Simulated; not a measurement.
# S8EuMo6, PBE: a self-consistent calculation at fixed positions

Program: an electronic-structure code (development build), plane waves with its own PAW datasets. The cell is strained, with displaced atoms. It was generated, and needn't be a real material.

## Input

Lengths are in Å, energies in eV and positions fractional. Keys for the starting density, mixing and convergence are left out.

```yaml
crystal:
  lattice:
    - [6.607802, -0.183593, -0.059771]
    - [-0.06028, 6.477471, 0.092782]
    - [0.060168, 0.209155, 6.632851]
  atoms:
    - { symbol: S, position: [0.255293, 0.239345, 0.245235] }
    - { symbol: S, position: [0.755909, 0.776142, 0.753562] }
    - { symbol: Eu, position: [0.991766, 0.010193, 0.005928] }
    - { symbol: S, position: [0.362559, 0.130893, 0.760187] }
    - { symbol: S, position: [0.745395, 0.385897, 0.133601] }
    - { symbol: S, position: [0.121487, 0.752751, 0.371125] }
    - { symbol: S, position: [0.628062, 0.864775, 0.259446] }
    - { symbol: S, position: [0.263524, 0.609162, 0.884459] }
    - { symbol: S, position: [0.890268, 0.256077, 0.619124] }
    - { symbol: Mo, position: [0.246583, 0.404225, 0.565668] }
    - { symbol: Mo, position: [0.547801, 0.221763, 0.438005] }
    - { symbol: Mo, position: [0.407949, 0.57887, 0.250518] }
    - { symbol: Mo, position: [0.770821, 0.566009, 0.452773] }
    - { symbol: Mo, position: [0.432906, 0.769123, 0.574835] }
    - { symbol: Mo, position: [0.587352, 0.441794, 0.786055] }
kpoints:
  mp_grid: { grid: [3, 3, 3], shift: [0.5, 0.5, 0.0] }
magnetization:
  spin_polarized: false
scf:
  occupations: { method: fermi_dirac }
  lower_state_search: "off"
hamiltonian:
  pseudopotentials: { kind: paw }
  xc: pbe
basis:
  ecutwfc: 420
```

## Result

- Free energy: -45725.1937 eV per cell, -3048.3462 eV per atom (its zero depends on the PAW datasets)
- Energy extrapolated to zero smearing: -45724.6974 eV per cell
- Valence electrons: 149
- k-points at the start of the run: 14
- Spin: not polarised

Electrons near each atom are the smooth valence density's integral over a sphere (radii in Å: S 1.32, Eu 1.40, Mo 1.40). The spheres may overlap, only waves up to 11 Å⁻¹ are summed, and the values aren't ionic charges.

| Atom | Electrons |
|---|---|
| S 1 | 5.63 |
| S 2 | 5.54 |
| Eu 3 | 14.67 |
| S 4 | 5.58 |
| S 5 | 5.43 |
| S 6 | 5.49 |
| S 7 | 5.57 |
| S 8 | 5.43 |
| S 9 | 5.49 |
| Mo 10 | 13.15 |
| Mo 11 | 12.97 |
| Mo 12 | 13.11 |
| Mo 13 | 12.97 |
| Mo 14 | 12.98 |
| Mo 15 | 12.89 |

Long-wave Fourier components of the smooth valence density, as its integral over the cell times exp(-iG·r), in electrons:

| h k l | d, Å | Re | Im |
|---|---|---|---|
| 0 0 1 | 6.630 | -27.5 | 0.76 |
| 1 0 0 | 6.606 | -26.8 | -1.49 |
| 0 1 0 | 6.467 | -24.9 | -1.45 |
| 0 1 1 | 4.739 | 24.5 | -1.19 |
| 1 -1 0 | 4.710 | 21.6 | 1.20 |
| 1 0 1 | 4.681 | 21.7 | 0.95 |
| 1 0 -1 | 4.677 | 23.7 | 2.82 |
| 1 1 0 | 4.538 | 21.0 | -1.34 |
| 0 1 -1 | 4.527 | 17.0 | 0.99 |
| 1 -1 -1 | 3.900 | 12.7 | -0.70 |
| 1 1 1 | 3.803 | 23.1 | -1.13 |
| 1 -1 1 | 3.781 | 15.5 | 3.44 |
| 1 1 -1 | 3.689 | 15.1 | 1.17 |
| 0 0 2 | 3.315 | 6.07 | 1.32 |

This state isn't known to be the ground state.
